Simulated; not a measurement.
# RbNbO3, PBE0: a self-consistent calculation at fixed positions

Program: an electronic-structure code (development build), plane waves with its own PAW datasets. The cell matches entry 1568981 of the Crystallography Open Database, at 1.010 times its volume per atom.

## Input

Lengths are in Å, energies in eV and positions fractional. Keys for the starting density, mixing and convergence are left out.

```yaml
crystal:
  lattice:
    - [-4.004684, 0.0, 0.0]
    - [0.0, -2.920751, 2.94164]
    - [0.0, 2.920751, 2.94164]
  atoms:
    - { symbol: Rb, position: [0.0, 0.0, 0.0] }
    - { symbol: Nb, position: [0.5, 0.5206, 0.5206], spin: 1.0 }
    - { symbol: O, position: [0.0, 0.4644, 0.4644] }
    - { symbol: O, position: [0.5, 0.9632, 0.4906] }
    - { symbol: O, position: [0.5, 0.4906, 0.9632] }
kpoints:
  mp_grid: { grid: [3, 3, 3], shift: [0, 0, 0] }
magnetization:
  spin_polarized: true
scf:
  occupations: { method: fermi_dirac }
hamiltonian:
  pseudopotentials: { kind: paw }
  xc: pbe0
basis:
  ecutwfc: 420
```

## Result

The hybrid ran on the mesh above. Its free energy and density were then corrected to a 5×4×4 mesh, by adding the change that a PBE run showed between the two meshes.

- Free energy: -9530.3917 eV per cell, -1906.0783 eV per atom (its zero depends on the PAW datasets)
- Valence electrons: 40
- k-points at the start of the run: 8
- Spin: collinear, with every site's spin moment under 0.01 μB

Electrons near each atom are the smooth valence density's integral over a sphere (radii in Å: Rb 1.40, Nb 1.40, O 0.95). The spheres may overlap, only waves up to 11 Å⁻¹ are summed, and the values aren't ionic charges.

| Atom | Electrons |
|---|---|
| Rb 1 | 7.56 |
| Nb 2 | 11.97 |
| O 3 | 5.77 |
| O 4 | 5.78 |
| O 5 | 5.78 |

Long-wave Fourier components of the smooth valence density, as its integral over the cell times exp(-iG·r), in electrons:

| h k l | d, Å | Re | Im |
|---|---|---|---|
| 0 0 1 | 4.145 | -8.02 | 0.89 |
| 0 1 0 | 4.145 | -8.02 | 0.89 |
| 1 0 0 | 4.005 | -7.91 | 0.00 |
| 0 1 1 | 2.942 | 5.75 | -2.38 |
| 0 1 -1 | 2.921 | 6.08 | 0.00 |
| 1 0 1 | 2.880 | 5.96 | -2.61 |
| 1 0 -1 | 2.880 | 5.96 | 2.61 |
| 1 1 0 | 2.880 | 5.96 | -2.61 |
| 1 -1 0 | 2.880 | 5.96 | 2.61 |
| 1 1 1 | 2.371 | 8.60 | 5.12 |
| 1 -1 -1 | 2.371 | 8.60 | -5.12 |
| 1 1 -1 | 2.360 | 8.97 | 0.00 |
| 1 -1 1 | 2.360 | 8.97 | 0.00 |
| 0 0 2 | 2.073 | 14.8 | 2.24 |

This state isn't known to be the ground state.
